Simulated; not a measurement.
# Co9Tb3, PBE: a self-consistent calculation at fixed positions

Program: an electronic-structure code (development build), plane waves with its own PAW datasets. The cell is a known structure type with other elements put in, then strained and with its atoms displaced. It was generated, and needn't be a real material.

## Input

Lengths are in Å, energies in eV and positions fractional. Keys for the starting density, mixing and convergence are left out.

```yaml
crystal:
  lattice:
    - [4.946882, -0.001996, -0.003862]
    - [-2.47517, 4.302394, 0.003119]
    - [-0.005114, -2.865369, 8.041489]
  atoms:
    - { symbol: Co, position: [0.495341, 0.999295, 0.495968] }
    - { symbol: Co, position: [0.333938, 0.67425, 0.001283] }
    - { symbol: Co, position: [0.674511, 0.343118, 0.003551] }
    - { symbol: Tb, position: [0.003032, 0.990002, 0.00137] }
    - { symbol: Co, position: [0.582249, 0.663045, 0.239694] }
    - { symbol: Co, position: [0.57834, 0.167899, 0.243247] }
    - { symbol: Co, position: [0.089468, 0.663364, 0.247804] }
    - { symbol: Co, position: [0.425515, 0.341032, 0.753374] }
    - { symbol: Co, position: [0.922814, 0.338529, 0.749567] }
    - { symbol: Co, position: [0.414639, 0.818047, 0.755714] }
    - { symbol: Tb, position: [0.143122, 0.286185, 0.423468] }
    - { symbol: Tb, position: [0.861456, 0.721694, 0.579493] }
kpoints:
  mp_grid: { grid: [4, 5, 3], shift: [0.5, 0.0, 0.0] }
magnetization:
  spin_polarized: false
scf:
  occupations: { method: fermi_dirac }
  lower_state_search: "off"
hamiltonian:
  pseudopotentials: { kind: paw }
  xc: pbe
basis:
  ecutwfc: 420
```

## Result

- Free energy: -75952.4320 eV per cell, -6329.3693 eV per atom (its zero depends on the PAW datasets)
- Energy extrapolated to zero smearing: -75951.0594 eV per cell
- Valence electrons: 210
- k-points at the start of the run: 30
- Spin: not polarised

Electrons near each atom are the smooth valence density's integral over a sphere (radii in Å: Co 1.39, Tb 1.40). The spheres may overlap, only waves up to 11 Å⁻¹ are summed, and the values aren't ionic charges.

| Atom | Electrons |
|---|---|
| Co 1 | 16.88 |
| Co 2 | 16.89 |
| Co 3 | 16.85 |
| Tb 4 | 16.98 |
| Co 5 | 16.93 |
| Co 6 | 16.93 |
| Co 7 | 16.95 |
| Co 8 | 16.91 |
| Co 9 | 16.91 |
| Co 10 | 16.90 |
| Tb 11 | 17.01 |
| Tb 12 | 17.02 |

Long-wave Fourier components of the smooth valence density, as its integral over the cell times exp(-iG·r), in electrons:

| h k l | d, Å | Re | Im |
|---|---|---|---|
| 0 0 1 | 8.042 | 5.68 | -0.73 |
| 0 1 -1 | 4.234 | -19.8 | 3.93 |
| 1 -1 0 | 4.225 | -21.2 | -0.70 |
| 1 0 0 | 4.220 | -21.3 | -1.50 |
| 0 1 0 | 4.052 | -8.88 | 2.74 |
| 1 0 -1 | 4.041 | -6.16 | -0.19 |
| 1 -1 1 | 4.040 | -7.14 | 0.04 |
| 0 0 2 | 4.021 | -12.8 | -2.58 |
| 0 1 -2 | 3.501 | 4.96 | -0.52 |
| 1 -1 -1 | 3.499 | 3.27 | -2.49 |
| 1 0 1 | 3.493 | 0.48 | 2.18 |
| 0 1 1 | 3.212 | -0.17 | 0.60 |
| 1 0 -2 | 3.207 | 0.24 | 0.27 |
| 1 -1 2 | 3.204 | 0.15 | -3.49 |

This state isn't known to be the ground state.
